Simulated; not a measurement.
# CuMn3N, a composed functional: a self-consistent calculation at fixed positions

Program: an electronic-structure code (development build), plane waves with its own PAW datasets. The cell is a known structure type with other elements put in, then strained and with its atoms displaced. It was generated, and needn't be a real material.

## Input

Lengths are in Å, energies in eV and positions fractional. Keys for the starting density, mixing and convergence are left out.

```yaml
crystal:
  lattice:
    - [3.887712, -0.017022, -0.000649]
    - [-0.017022, 3.911771, 0.001435]
    - [-0.000649, 0.001435, 3.853557]
  atoms:
    - { symbol: Cu, position: [0.996009, 0.023506, 0.001575], spin: 1.0 }
    - { symbol: Mn, position: [0.997249, 0.501627, 0.496954], spin: 4.5 }
    - { symbol: Mn, position: [0.507567, 0.007468, 0.497295], spin: 4.5 }
    - { symbol: Mn, position: [0.484545, 0.512723, 0.985771], spin: 4.5 }
    - { symbol: "N", position: [0.495178, 0.455899, 0.48568] }
kpoints:
  mp_grid: { grid: [5, 5, 5], shift: [0, 0, 0] }
magnetization:
  spin_polarized: true
scf:
  occupations: { method: fermi_dirac }
hamiltonian:
  pseudopotentials: { kind: paw }
  xc:
    exchange: pbe
    correlation: pbe
    exx: { coeff: 0.495, omega: 0.14 }
basis:
  ecutwfc: 420
```

## Result

- Free energy: -18701.6103 eV per cell, -3740.3221 eV per atom (its zero depends on the PAW datasets)
- Energy extrapolated to zero smearing: -18701.6000 eV per cell
- Valence electrons: 69
- k-points at the start of the run: 63
- Spin: collinear
- Total spin moment of the cell: about 11.4 μB

Electrons near each atom are the smooth valence density's integral over a sphere (radii in Å: Cu 1.40, Mn 1.40, N 1.02). The spheres may overlap, only waves up to 11 Å⁻¹ are summed, and the values aren't ionic charges. The spin moments are the program's own, from other spheres that don't overlap.

| Atom | Electrons | Spin moment, μB |
|---|---|---|
| Cu 1 | 18.80 | -0.11 |
| Mn 2 | 14.82 | 3.62 |
| Mn 3 | 15.00 | 3.33 |
| Mn 4 | 14.81 | 3.60 |
| N 5 | 5.39 | -0.20 |

Long-wave Fourier components of the smooth valence density, as its integral over the cell times exp(-iG·r), in electrons:

| h k l | d, Å | Re | Im |
|---|---|---|---|
| 0 1 0 | 3.912 | 0.43 | -3.00 |
| 1 0 0 | 3.888 | 0.50 | -0.09 |
| 0 0 1 | 3.854 | 0.43 | 0.11 |
| 1 -1 0 | 2.769 | 7.01 | 3.07 |
| 0 1 1 | 2.746 | 7.05 | -0.74 |
| 1 1 0 | 2.745 | 7.22 | 0.30 |
| 0 1 -1 | 2.744 | 7.40 | 0.68 |
| 1 0 -1 | 2.737 | 7.39 | -0.39 |
| 1 0 1 | 2.736 | 7.57 | -1.87 |
| 1 -1 -1 | 2.250 | 35.0 | 3.79 |
| 1 -1 1 | 2.248 | 34.6 | 5.18 |
| 1 1 1 | 2.236 | 34.9 | -2.19 |
| 1 1 -1 | 2.236 | 34.8 | -3.60 |
| 0 2 0 | 1.956 | 34.5 | -4.18 |

This state isn't known to be the ground state.
